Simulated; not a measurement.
# S18Se, a composed functional: a self-consistent calculation at fixed positions

Program: an electronic-structure code (development build), plane waves with its own PAW datasets. The cell is a crystal's, with a point defect. It was generated, and needn't be a real material.

## Input

Lengths are in Å, energies in eV and positions fractional. Keys for the starting density, mixing and convergence are left out.

```yaml
crystal:
  lattice:
    - [3.612039, 6.397649, 0.040769]
    - [-3.529445, 6.378531, 4.382908]
    - [3.54572, -6.330791, 4.328189]
  atoms:
    - { symbol: S, position: [0.773131, 0.583247, 0.036417] }
    - { symbol: S, position: [0.773649, 0.077755, 0.539001] }
    - { symbol: S, position: [0.69727, 0.025527, 0.245757] }
    - { symbol: S, position: [0.697554, 0.520777, 0.755403] }
    - { symbol: S, position: [0.53612, 0.819746, 0.120908] }
    - { symbol: S, position: [0.533744, 0.312796, 0.619528] }
    - { symbol: S, position: [0.312955, 0.93824, 0.471846] }
    - { symbol: S, position: [0.298299, 0.43462, 0.956144] }
    - { symbol: S, position: [0.470534, 0.478955, 0.248525] }
    - { symbol: S, position: [0.478178, 0.970158, 0.751732] }
    - { symbol: S, position: [0.22928, 0.670003, 0.371309] }
    - { symbol: S, position: [0.237361, 0.183799, 0.877223] }
    - { symbol: S, position: [0.864162, 0.151465, 0.021141] }
    - { symbol: S, position: [0.870265, 0.647721, 0.522244] }
    - { symbol: S, position: [0.002368, 0.354418, 0.469027] }
    - { symbol: S, position: [0.99781, 0.844757, 0.972066] }
    - { symbol: S, position: [0.11731, 0.244637, 0.248605] }
    - { symbol: S, position: [0.131751, 0.742388, 0.743551] }
    - { symbol: Se, position: [0.587174, 0.706816, 0.570745] }
kpoints:
  mp_grid: { grid: [3, 3, 3], shift: [0.0, 0.0, 0.0] }
magnetization:
  spin_polarized: false
scf:
  occupations: { method: fermi_dirac }
  lower_state_search: "off"
hamiltonian:
  pseudopotentials: { kind: paw }
  xc: { exchange: r2scan, correlation: pbesol }
basis:
  ecutwfc: 500
```

## Result

- Free energy: -21827.3648 eV per cell, -1148.8087 eV per atom (its zero depends on the PAW datasets)
- Energy extrapolated to zero smearing: -21827.3337 eV per cell
- Valence electrons: 124
- k-points at the start of the run: 14
- Spin: not polarised

Electrons near each atom are the smooth valence density's integral over a sphere (radii in Å: S 1.32, Se 1.40). The spheres may overlap, only waves up to 11 Å⁻¹ are summed, and the values aren't ionic charges.

| Atom | Electrons |
|---|---|
| S 1 | 5.59 |
| S 2 | 5.46 |
| S 3 | 5.36 |
| S 4 | 5.62 |
| S 5 | 5.46 |
| S 6 | 5.45 |
| S 7 | 5.54 |
| S 8 | 5.40 |
| S 9 | 5.51 |
| S 10 | 5.89 |
| S 11 | 5.45 |
| S 12 | 5.48 |
| S 13 | 5.31 |
| S 14 | 5.71 |
| S 15 | 5.53 |
| S 16 | 5.25 |
| S 17 | 5.49 |
| S 18 | 5.34 |
| Se 19 | 15.95 |

Long-wave Fourier components of the smooth valence density, as its integral over the cell times exp(-iG·r), in electrons:

| h k l | d, Å | Re | Im |
|---|---|---|---|
| 0 1 0 | 7.137 | -4.44 | 14.0 |
| 0 0 1 | 7.123 | -12.9 | 6.65 |
| 1 1 -1 | 6.375 | -1.91 | 15.1 |
| 1 0 0 | 6.268 | -12.3 | 8.28 |
| 0 1 -1 | 6.205 | 10.3 | -10.1 |
| 1 1 0 | 5.646 | -4.95 | -12.6 |
| 1 0 -1 | 5.585 | 13.4 | -0.43 |
| 0 1 1 | 4.355 | -2.83 | -11.7 |
| 1 2 -1 | 4.210 | -11.4 | -5.81 |
| 1 1 -2 | 4.179 | 6.16 | -9.69 |
| 1 0 1 | 4.143 | 7.31 | -10.6 |
| 1 -1 0 | 4.123 | 8.47 | 9.54 |
| 0 2 -1 | 3.740 | 6.69 | 10.4 |
| 0 1 -2 | 3.734 | -11.4 | 6.14 |

This state isn't known to be the ground state.
